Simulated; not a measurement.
# Ru4S8, a composed functional: a self-consistent calculation at fixed positions

Program: an electronic-structure code (development build), plane waves with its own PAW datasets. The cell is a known structure type with other elements put in, at an estimated volume. It was generated, and needn't be a real material.

## Input

Lengths are in Å, energies in eV and positions fractional. Keys for the starting density, mixing and convergence are left out.

```yaml
crystal:
  lattice:
    - [5.63134127, 0.0, 0.0]
    - [0.0, 5.63134127, 0.0]
    - [0.0, 0.0, 5.63134127]
  atoms:
    - { symbol: Ru, position: [0.0, 0.0, 0.0] }
    - { symbol: Ru, position: [0.5, 0.0, 0.5] }
    - { symbol: Ru, position: [0.5, 0.5, 0.0] }
    - { symbol: Ru, position: [0.0, 0.5, 0.5] }
    - { symbol: S, position: [0.38, 0.38, 0.38] }
    - { symbol: S, position: [0.12, 0.62, 0.88] }
    - { symbol: S, position: [0.88, 0.12, 0.62] }
    - { symbol: S, position: [0.62, 0.88, 0.12] }
    - { symbol: S, position: [0.62, 0.62, 0.62] }
    - { symbol: S, position: [0.88, 0.38, 0.12] }
    - { symbol: S, position: [0.12, 0.88, 0.38] }
    - { symbol: S, position: [0.38, 0.12, 0.88] }
kpoints:
  mp_grid: { grid: [3, 3, 3], shift: [0.5, 0.5, 0.5] }
magnetization:
  spin_polarized: false
scf:
  occupations: { method: fermi_dirac, width: 0.0155 }
  lower_state_search: "off"
hamiltonian:
  pseudopotentials: { kind: paw }
  xc: { exchange: rpw86, correlation: pbe }
basis:
  ecutwfc: 420
```

## Result

- Free energy: -31021.4901 eV per cell, -2585.1242 eV per atom (its zero depends on the PAW datasets)
- Energy extrapolated to zero smearing: -31021.4901 eV per cell
- Valence electrons: 112
- k-points at the start of the run: 4
- Spin: not polarised

Electrons near each atom are the smooth valence density's integral over a sphere (radii in Å: Ru 1.40, S 1.32). The spheres may overlap, only waves up to 11 Å⁻¹ are summed, and the values aren't ionic charges.

| Atom | Electrons |
|---|---|
| Ru 1 | 15.59 |
| Ru 2 | 15.59 |
| Ru 3 | 15.59 |
| Ru 4 | 15.59 |
| S 5 | 5.60 |
| S 6 | 5.60 |
| S 7 | 5.60 |
| S 8 | 5.60 |
| S 9 | 5.60 |
| S 10 | 5.60 |
| S 11 | 5.60 |
| S 12 | 5.60 |

Long-wave Fourier components of the smooth valence density, as its integral over the cell times exp(-iG·r), in electrons:

| h k l | d, Å | Re | Im |
|---|---|---|---|
| 1 1 1 | 3.251 | 32.4 | 0.00 |
| 1 1 -1 | 3.251 | 32.4 | 0.00 |
| 1 -1 1 | 3.251 | 32.4 | 0.00 |
| 1 -1 -1 | 3.251 | 32.4 | 0.00 |
| 0 0 2 | 2.816 | 37.6 | 0.00 |
| 0 2 0 | 2.816 | 37.6 | 0.00 |
| 2 0 0 | 2.816 | 37.6 | 0.00 |
| 0 2 1 | 2.518 | 9.79 | 0.00 |
| 0 2 -1 | 2.518 | -9.79 | 0.00 |
| 1 0 2 | 2.518 | 9.79 | 0.00 |
| 1 0 -2 | 2.518 | -9.79 | 0.00 |
| 2 1 0 | 2.518 | 9.79 | 0.00 |
| 2 -1 0 | 2.518 | -9.79 | 0.00 |
| 1 1 2 | 2.299 | -5.69 | 0.00 |

This state isn't known to be the ground state.
